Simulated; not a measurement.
# IrPt7In16, r2SCAN: a self-consistent calculation at fixed positions

Program: an electronic-structure code (development build), plane waves with its own PAW datasets. The cell is a crystal's, with a point defect. It was generated, and needn't be a real material.

## Input

Lengths are in Å, energies in eV and positions fractional. Keys for the starting density, mixing and convergence are left out.

```yaml
crystal:
  lattice:
    - [-6.504676, 3.115943, 3.304636]
    - [3.194508, -3.190473, 6.568141]
    - [6.719385, 6.677974, -0.01667]
  atoms:
    - { symbol: Ir, position: [0.985174, 0.017037, 0.976541] }
    - { symbol: Pt, position: [0.02117, 0.991666, 0.495802] }
    - { symbol: Pt, position: [0.010742, 0.495903, 0.744685] }
    - { symbol: Pt, position: [0.019624, 0.508584, 0.266868] }
    - { symbol: Pt, position: [0.484829, 0.754146, 0.13436] }
    - { symbol: Pt, position: [0.484415, 0.747957, 0.632256] }
    - { symbol: Pt, position: [0.502693, 0.251985, 0.376666] }
    - { symbol: Pt, position: [0.508586, 0.283198, 0.876965] }
    - { symbol: In, position: [0.121368, 0.185608, 0.278047] }
    - { symbol: In, position: [0.132597, 0.179299, 0.774483] }
    - { symbol: In, position: [0.143906, 0.688894, 0.049725] }
    - { symbol: In, position: [0.133378, 0.681945, 0.546051] }
    - { symbol: In, position: [0.627596, 0.932651, 0.396385] }
    - { symbol: In, position: [0.617639, 0.937471, 0.906915] }
    - { symbol: In, position: [0.631833, 0.443552, 0.645241] }
    - { symbol: In, position: [0.626845, 0.440057, 0.146459] }
    - { symbol: In, position: [0.381436, 0.560962, 0.83271] }
    - { symbol: In, position: [0.357962, 0.57254, 0.31851] }
    - { symbol: In, position: [0.368805, 0.074146, 0.119316] }
    - { symbol: In, position: [0.376631, 0.04924, 0.609468] }
    - { symbol: In, position: [0.838845, 0.288803, 0.455749] }
    - { symbol: In, position: [0.85896, 0.312561, 0.959147] }
    - { symbol: In, position: [0.868848, 0.794391, 0.220155] }
    - { symbol: In, position: [0.850652, 0.785395, 0.724906] }
kpoints:
  mp_grid: { grid: [3, 3, 2], shift: [0.0, 0.0, 0.0] }
magnetization:
  spin_polarized: false
scf:
  occupations: { method: fermi_dirac }
  lower_state_search: "off"
hamiltonian:
  pseudopotentials: { kind: paw }
  xc: r2scan
basis:
  ecutwfc: 500
```

## Result

- Free energy: -189505.6292 eV per cell, -7896.0679 eV per atom (its zero depends on the PAW datasets)
- Energy extrapolated to zero smearing: -189505.4574 eV per cell
- Valence electrons: 351
- k-points at the start of the run: 10
- Spin: not polarised

Electrons near each atom are the smooth valence density's integral over a sphere (radii in Å: Ir 1.40, Pt 1.40, In 1.40). The spheres may overlap, only waves up to 11 Å⁻¹ are summed, and the values aren't ionic charges.

| Atom | Electrons |
|---|---|
| Ir 1 | 15.90 |
| Pt 2 | 17.02 |
| Pt 3 | 17.02 |
| Pt 4 | 17.08 |
| Pt 5 | 17.14 |
| Pt 6 | 17.14 |
| Pt 7 | 17.11 |
| Pt 8 | 17.12 |
| In 9 | 11.41 |
| In 10 | 11.42 |
| In 11 | 11.48 |
| In 12 | 11.53 |
| In 13 | 11.43 |
| In 14 | 11.41 |
| In 15 | 11.45 |
| In 16 | 11.44 |
| In 17 | 11.55 |
| In 18 | 11.56 |
| In 19 | 11.44 |
| In 20 | 11.48 |
| In 21 | 11.48 |
| In 22 | 11.47 |
| In 23 | 11.41 |
| In 24 | 11.42 |

Long-wave Fourier components of the smooth valence density, as its integral over the cell times exp(-iG·r), in electrons:

| h k l | d, Å | Re | Im |
|---|---|---|---|
| 0 0 1 | 9.011 | -2.72 | -0.33 |
| 0 1 0 | 7.881 | -5.73 | 2.32 |
| 1 0 0 | 7.470 | -6.39 | -4.11 |
| 1 0 -1 | 6.889 | -0.64 | 2.35 |
| 0 1 -1 | 6.071 | -3.70 | -0.62 |
| 1 -1 0 | 5.878 | -4.79 | 1.32 |
| 0 1 1 | 5.803 | -2.11 | -4.39 |
| 1 -1 -1 | 5.474 | 3.92 | 0.17 |
| 1 1 0 | 5.057 | 7.41 | -1.07 |
| 1 0 1 | 5.038 | -6.50 | 3.28 |
| 1 1 -1 | 4.940 | -2.92 | -2.14 |
| 1 0 -2 | 4.524 | 13.7 | 2.29 |
| 1 -1 1 | 4.511 | 4.63 | 9.84 |
| 0 0 2 | 4.506 | -14.9 | 1.48 |

This state isn't known to be the ground state.
